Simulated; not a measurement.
# O4Cu2Sr2, RPBE with spin-orbit coupling: a self-consistent calculation at fixed positions

Program: an electronic-structure code (development build), plane waves with its own PAW datasets. The cell is strained, with displaced atoms. It was generated, and needn't be a real material.

## Input

Lengths are in Å, energies in eV and positions fractional. Keys for the starting density, mixing and convergence are left out.

```yaml
crystal:
  lattice:
    - [3.648257, 0.003199, 0.001523]
    - [1.81682, -8.380328, -0.069217]
    - [-0.001656, -0.033311, -3.949563]
  atoms:
    - { symbol: O, position: [0.901924, 0.124292, 0.739326] }
    - { symbol: O, position: [0.030034, 0.902411, 0.23326] }
    - { symbol: O, position: [0.17416, 0.63932, 0.770191] }
    - { symbol: O, position: [0.834365, 0.356586, 0.254721] }
    - { symbol: Cu, position: [0.057049, 0.879813, 0.745084], spin: 1, spin_axis: [-0.00042, -0.00843, -0.99996] }
    - { symbol: Cu, position: [0.938717, 0.135577, 0.240294], spin: 1, spin_axis: [-0.00042, -0.00843, -0.99996] }
    - { symbol: Sr, position: [0.287555, 0.359531, 0.75849] }
    - { symbol: Sr, position: [0.711133, 0.63229, 0.238675] }
kpoints:
  mp_grid: { grid: [5, 2, 5], shift: [0.0, 0.5, 0.0] }
magnetization:
  noncollinear: true
  spin_orbit: true
scf:
  occupations: { method: fermi_dirac, width: 0.034 }
hamiltonian:
  pseudopotentials: { kind: paw_fr }
  xc: rpbe
basis:
  ecutwfc: 420
```

## Result

- Free energy: -22644.2500 eV per cell, -2830.5312 eV per atom (its zero depends on the PAW datasets)
- Energy extrapolated to zero smearing: -22644.2472 eV per cell
- Valence electrons: 82
- k-points at the start of the run: 50
- Spin: spinor wavefunctions
- Total spin moment of the cell: about (0.0, 0.0, -0.3) μB

Electrons near each atom are the smooth valence density's integral over a sphere (radii in Å: O 0.95, Cu 1.40, Sr 1.40). The spheres may overlap, only waves up to 11 Å⁻¹ are summed, and the values aren't ionic charges. The spin moments are the program's own, under a smooth weight round each atom that overlaps its neighbours', so an atom can show some of a neighbour's spin and they needn't add up to the total.

| Atom | Electrons | Spin moment (x, y, z), μB |
|---|---|---|
| O 1 | 5.62 | 0.00, -0.01, -0.08 |
| O 2 | 5.62 | 0.00, -0.01, -0.06 |
| O 3 | 5.64 | 0.03, -0.03, -0.01 |
| O 4 | 5.69 | 0.02, -0.02, -0.03 |
| Cu 5 | 18.75 | 0.00, -0.01, -0.07 |
| Cu 6 | 19.13 | 0.00, -0.01, -0.14 |
| Sr 7 | 8.16 | 0.00, 0.00, 0.00 |
| Sr 8 | 8.12 | -0.01, 0.01, 0.00 |

Long-wave Fourier components of the smooth valence density, as its integral over the cell times exp(-iG·r), in electrons:

| h k l | d, Å | Re | Im |
|---|---|---|---|
| 0 1 0 | 8.381 | 15.3 | -2.36 |
| 0 2 0 | 4.191 | -3.34 | -0.32 |
| 0 0 1 | 3.949 | 1.96 | 0.04 |
| 0 1 1 | 3.596 | -15.5 | 0.87 |
| 1 0 0 | 3.566 | 39.9 | 2.15 |
| 1 1 0 | 3.563 | 34.7 | 0.01 |
| 0 1 -1 | 3.550 | 14.9 | -0.53 |
| 1 -1 0 | 3.057 | 14.5 | 2.06 |
| 1 2 0 | 3.052 | 15.1 | -0.02 |
| 0 2 1 | 2.898 | -20.0 | -0.28 |
| 0 2 -1 | 2.850 | 19.5 | -2.39 |
| 0 3 0 | 2.794 | -9.91 | 4.96 |
| 1 0 -1 | 2.652 | -21.2 | 0.39 |
| 1 1 1 | 2.649 | -22.9 | 0.88 |

This state isn't known to be the ground state.
